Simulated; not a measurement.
# PbNiO3, HSE06: a self-consistent calculation at fixed positions

Program: an electronic-structure code (development build), plane waves with its own PAW datasets. The cell is a known structure type with other elements put in, at an estimated volume. It was generated, and needn't be a real material.

## Input

Lengths are in Å, energies in eV and positions fractional. Keys for the starting density, mixing and convergence are left out.

```yaml
crystal:
  lattice:
    - [3.786001, 0.0, 0.0]
    - [0.0, 3.786001, 0.0]
    - [0.0, 0.0, 4.054278]
  atoms:
    - { symbol: Pb, position: [0.0, 0.0, 0.0], spin: 0.0 }
    - { symbol: Ni, position: [0.5, 0.5, 0.54], spin: 2.0 }
    - { symbol: O, position: [0.5, 0.5, 0.118], spin: 0.0 }
    - { symbol: O, position: [0.5, 0.0, 0.621], spin: 0.0 }
    - { symbol: O, position: [0.0, 0.5, 0.621], spin: 0.0 }
kpoints:
  mp_grid: { grid: [5, 5, 5], shift: [0, 0, 0] }
magnetization:
  spin_polarized: true
scf:
  occupations: { method: gaussian, width: 0.1267 }
hamiltonian:
  pseudopotentials: { kind: paw }
  xc: hse06
basis:
  ecutwfc: 420
```

## Result

- Free energy: -19444.7172 eV per cell, -3888.9434 eV per atom (its zero depends on the PAW datasets)
- Energy extrapolated to zero smearing: -19444.7133 eV per cell
- Valence electrons: 50
- k-points at the start of the run: 18
- Spin: collinear
- Total spin moment of the cell: about 0.0 μB

Electrons near each atom are the smooth valence density's integral over a sphere (radii in Å: Pb 1.40, Ni 1.38, O 0.95). The spheres may overlap, only waves up to 11 Å⁻¹ are summed, and the values aren't ionic charges. The spin moments are the program's own, from other spheres that don't overlap.

| Atom | Electrons | Spin moment, μB |
|---|---|---|
| Pb 1 | 11.79 | -0.09 |
| Ni 2 | 18.70 | 0.86 |
| O 3 | 5.65 | -0.33 |
| O 4 | 5.66 | -0.22 |
| O 5 | 5.66 | -0.22 |

Long-wave Fourier components of the smooth valence density, as its integral over the cell times exp(-iG·r), in electrons:

| h k l | d, Å | Re | Im |
|---|---|---|---|
| 0 0 1 | 4.054 | -8.67 | 7.27 |
| 0 1 0 | 3.786 | -10.6 | 0.00 |
| 1 0 0 | 3.786 | -10.6 | 0.00 |
| 0 1 1 | 2.767 | 16.2 | -0.32 |
| 0 1 -1 | 2.767 | 16.2 | 0.32 |
| 1 0 1 | 2.767 | 16.2 | -0.32 |
| 1 0 -1 | 2.767 | 16.2 | 0.32 |
| 1 1 0 | 2.677 | 15.0 | 0.00 |
| 1 -1 0 | 2.677 | 15.0 | 0.00 |
| 1 1 1 | 2.234 | 1.76 | -4.36 |
| 1 1 -1 | 2.234 | 1.76 | 4.36 |
| 1 -1 1 | 2.234 | 1.76 | -4.36 |
| 1 -1 -1 | 2.234 | 1.76 | 4.36 |
| 0 0 2 | 2.027 | 14.3 | -14.3 |

This state isn't known to be the ground state.
